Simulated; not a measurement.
# Sr2InTaO6, PBEsol: a self-consistent calculation at fixed positions

Program: an electronic-structure code (development build), plane waves with its own PAW datasets. The cell is strained, with displaced atoms. It was generated, and needn't be a real material.

## Input

Lengths are in Å, energies in eV and positions fractional. Keys for the starting density, mixing and convergence are left out.

```yaml
crystal:
  lattice:
    - [-0.062483, 3.975027, 4.189485]
    - [4.149459, 0.018978, 4.108024]
    - [4.286759, 4.030867, -0.118323]
  atoms:
    - { symbol: Sr, position: [0.250626, 0.221734, 0.268599] }
    - { symbol: Sr, position: [0.743031, 0.747262, 0.746337] }
    - { symbol: In, position: [0.992523, 0.00108, 0.005538] }
    - { symbol: Ta, position: [0.506299, 0.497462, 0.516112] }
    - { symbol: O, position: [0.743136, 0.254078, 0.243561] }
    - { symbol: O, position: [0.266015, 0.740139, 0.252136] }
    - { symbol: O, position: [0.255287, 0.738855, 0.738073] }
    - { symbol: O, position: [0.744918, 0.237599, 0.752496] }
    - { symbol: O, position: [0.255058, 0.247988, 0.739468] }
    - { symbol: O, position: [0.731307, 0.754823, 0.258675] }
kpoints:
  mp_grid: { grid: [4, 4, 4], shift: [0.5, 0.5, 0.0] }
magnetization:
  spin_polarized: false
scf:
  occupations: { method: fermi_dirac }
  lower_state_search: "off"
hamiltonian:
  pseudopotentials: { kind: paw }
  xc: pbesol
basis:
  ecutwfc: 420
```

## Result

- Free energy: -25692.3381 eV per cell, -2569.2338 eV per atom (its zero depends on the PAW datasets)
- Energy extrapolated to zero smearing: -25692.3381 eV per cell
- Valence electrons: 82
- k-points at the start of the run: 32
- Spin: not polarised

Electrons near each atom are the smooth valence density's integral over a sphere (radii in Å: Sr 1.40, In 1.40, Ta 1.40, O 0.95). The spheres may overlap, only waves up to 11 Å⁻¹ are summed, and the values aren't ionic charges.

| Atom | Electrons |
|---|---|
| Sr 1 | 7.96 |
| Sr 2 | 7.96 |
| In 3 | 11.92 |
| Ta 4 | 11.73 |
| O 5 | 5.64 |
| O 6 | 5.70 |
| O 7 | 5.68 |
| O 8 | 5.78 |
| O 9 | 5.65 |
| O 10 | 5.68 |

Long-wave Fourier components of the smooth valence density, as the integral over the cell of the density times exp(-iG·r), in electrons:

| h k l | d, Å | Re | Im |
|---|---|---|---|
| 0 0 1 | 4.903 | -1.17 | 0.55 |
| 1 0 0 | 4.814 | -1.67 | 0.78 |
| 1 1 1 | 4.728 | -0.08 | 1.05 |
| 0 1 0 | 4.699 | 1.58 | -0.13 |
| 0 1 1 | 4.245 | 16.0 | -2.09 |
| 1 1 0 | 4.204 | 16.0 | -1.03 |
| 1 0 1 | 3.993 | 15.7 | 0.94 |
| 1 0 -1 | 3.060 | 14.4 | 1.64 |
| 1 1 2 | 2.935 | 13.6 | -2.36 |
| 1 2 1 | 2.919 | 13.4 | 0.37 |
| 0 1 -1 | 2.907 | 13.3 | 1.27 |
| 2 1 1 | 2.883 | 13.3 | 0.33 |
| 1 -1 0 | 2.883 | 13.3 | 0.90 |
| 0 1 2 | 2.592 | 1.23 | 0.64 |

This state isn't known to be the ground state.
